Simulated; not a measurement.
# Y3GeO4F, r2SCAN: a self-consistent calculation at fixed positions

Program: an electronic-structure code (development build), plane waves with its own PAW datasets. The cell is a known structure type with other elements put in, at an estimated volume. It was generated, and needn't be a real material.

## Input

Lengths are in Å, energies in eV and positions fractional. Keys for the starting density, mixing and convergence are left out.

```yaml
crystal:
  lattice:
    - [4.967992, 0.0, 0.0]
    - [-0.156052, 4.965542, 0.0]
    - [-0.156052, -0.161034, 4.962928]
  atoms:
    - { symbol: "Y", position: [0.5, 0.5, 0.0] }
    - { symbol: "Y", position: [0.0, 0.5, 0.5] }
    - { symbol: "Y", position: [0.5, 0.0, 0.5] }
    - { symbol: Ge, position: [0.496, 0.496, 0.496] }
    - { symbol: O, position: [0.315, 0.315, 0.315] }
    - { symbol: O, position: [0.671, 0.671, 0.325] }
    - { symbol: O, position: [0.325, 0.671, 0.671] }
    - { symbol: O, position: [0.671, 0.325, 0.671] }
    - { symbol: F, position: [0.0, 0.0, 0.0] }
kpoints:
  mp_grid: { grid: [4, 4, 4], shift: [0.5, 0.5, 0.5] }
magnetization:
  spin_polarized: false
scf:
  occupations: { method: fermi_dirac }
  lower_state_search: "off"
hamiltonian:
  pseudopotentials: { kind: paw }
  xc: r2scan
basis:
  ecutwfc: 500
```

## Result

- Free energy: -18953.2316 eV per cell, -2105.9146 eV per atom (its zero depends on the PAW datasets)
- Energy extrapolated to zero smearing: -18953.1247 eV per cell
- Valence electrons: 78
- k-points at the start of the run: 10
- Spin: not polarised

Electrons near each atom are the smooth valence density's integral over a sphere (radii in Å: Y 1.40, Ge 1.40, O 0.95, F 0.96). The spheres may overlap, only waves up to 11 Å⁻¹ are summed, and the values aren't ionic charges.

| Atom | Electrons |
|---|---|
| Y 1 | 9.89 |
| Y 2 | 9.89 |
| Y 3 | 9.89 |
| Ge 4 | 20.25 |
| O 5 | 6.28 |
| O 6 | 6.34 |
| O 7 | 6.34 |
| O 8 | 6.34 |
| F 9 | 6.62 |

Long-wave Fourier components of the smooth valence density, as its integral over the cell times exp(-iG·r), in electrons:

| h k l | d, Å | Re | Im |
|---|---|---|---|
| 0 1 0 | 4.963 | -22.9 | -0.62 |
| 1 0 0 | 4.963 | -22.9 | -0.62 |
| 0 0 1 | 4.963 | -22.9 | -0.62 |
| 1 0 -1 | 3.568 | 14.4 | 0.00 |
| 1 -1 0 | 3.568 | 14.4 | 0.00 |
| 0 1 -1 | 3.568 | 14.4 | 0.00 |
| 0 1 1 | 3.454 | 13.9 | 0.27 |
| 1 0 1 | 3.454 | 13.9 | 0.27 |
| 1 1 0 | 3.454 | 13.9 | 0.27 |
| 1 -1 -1 | 2.897 | 10.0 | 12.6 |
| 1 1 -1 | 2.897 | 10.0 | -12.6 |
| 1 -1 1 | 2.897 | 10.0 | -12.6 |
| 1 1 1 | 2.777 | 8.46 | 12.0 |
| 0 2 0 | 2.482 | 16.8 | -0.15 |

This state isn't known to be the ground state.
